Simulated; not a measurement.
# Ir6O2Hf2Ag2, r2SCAN: a self-consistent calculation at fixed positions

Program: an electronic-structure code (development build), plane waves with its own PAW datasets. The cell is disordered. It was generated, and needn't be a real material.

## Input

Lengths are in Å, energies in eV and positions fractional. Keys for the starting density, mixing and convergence are left out.

```yaml
crystal:
  lattice:
    - [5.227556, -0.301681, 0.539521]
    - [0.983287, 5.865353, 0.938977]
    - [-0.690565, -0.2961, 6.272864]
  atoms:
    - { symbol: Ir, position: [0.186614, 0.260386, 0.421963] }
    - { symbol: Ir, position: [0.296468, 0.61708, 0.572647] }
    - { symbol: O, position: [0.382904, 0.184573, 0.769471] }
    - { symbol: O, position: [0.591011, 0.377263, 0.722782] }
    - { symbol: Ir, position: [0.666677, 0.718003, 0.799599] }
    - { symbol: Ir, position: [0.005669, 0.963423, 0.665394] }
    - { symbol: Hf, position: [0.39259, 0.447471, 0.058917] }
    - { symbol: Hf, position: [0.60025, 0.928419, 0.389202] }
    - { symbol: Ir, position: [0.729952, 0.07334, 0.981474] }
    - { symbol: Ir, position: [0.880838, 0.529595, 0.165365] }
    - { symbol: Ag, position: [0.999815, 0.363986, 0.789061] }
    - { symbol: Ag, position: [0.112463, 0.87897, 0.226135] }
kpoints:
  mp_grid: { grid: [4, 3, 3], shift: [0.5, 0.0, 0.0] }
magnetization:
  spin_polarized: false
scf:
  occupations: { method: fermi_dirac }
  lower_state_search: "off"
hamiltonian:
  pseudopotentials: { kind: paw }
  xc: r2scan
basis:
  ecutwfc: 500
```

## Result

- Free energy: -119493.5435 eV per cell, -9957.7953 eV per atom (its zero depends on the PAW datasets)
- Energy extrapolated to zero smearing: -119493.3945 eV per cell
- Valence electrons: 204
- k-points at the start of the run: 18
- Spin: not polarised

Electrons near each atom are the smooth valence density's integral over a sphere (radii in Å: Ir 1.40, O 0.95, Hf 1.40, Ag 1.40). The spheres may overlap, only waves up to 11 Å⁻¹ are summed, and the values aren't ionic charges.

| Atom | Electrons |
|---|---|
| Ir 1 | 16.16 |
| Ir 2 | 16.14 |
| O 3 | 5.56 |
| O 4 | 5.63 |
| Ir 5 | 16.22 |
| Ir 6 | 16.16 |
| Hf 7 | 23.94 |
| Hf 8 | 23.89 |
| Ir 9 | 16.10 |
| Ir 10 | 16.01 |
| Ag 11 | 18.62 |
| Ag 12 | 18.34 |

Long-wave Fourier components of the smooth valence density, as its integral over the cell times exp(-iG·r), in electrons:

| h k l | d, Å | Re | Im |
|---|---|---|---|
| 0 0 1 | 6.290 | 3.16 | 2.68 |
| 0 1 0 | 5.950 | -3.34 | 1.71 |
| 1 0 0 | 5.224 | 2.05 | -3.23 |
| 0 1 1 | 4.537 | -14.5 | -23.7 |
| 1 1 0 | 4.190 | -8.53 | 15.1 |
| 0 1 -1 | 4.136 | -36.3 | -2.54 |
| 1 0 -1 | 4.050 | 7.29 | 13.2 |
| 1 0 1 | 3.989 | -12.7 | 22.1 |
| 1 -1 0 | 3.706 | 18.3 | 27.9 |
| 1 1 1 | 3.575 | 24.4 | 17.9 |
| 1 1 -1 | 3.405 | 2.88 | 6.56 |
| 1 -1 -1 | 3.293 | 18.2 | -20.7 |
| 0 0 2 | 3.145 | -12.2 | -1.94 |
| 1 -1 1 | 3.101 | -7.30 | -3.24 |

This state isn't known to be the ground state.
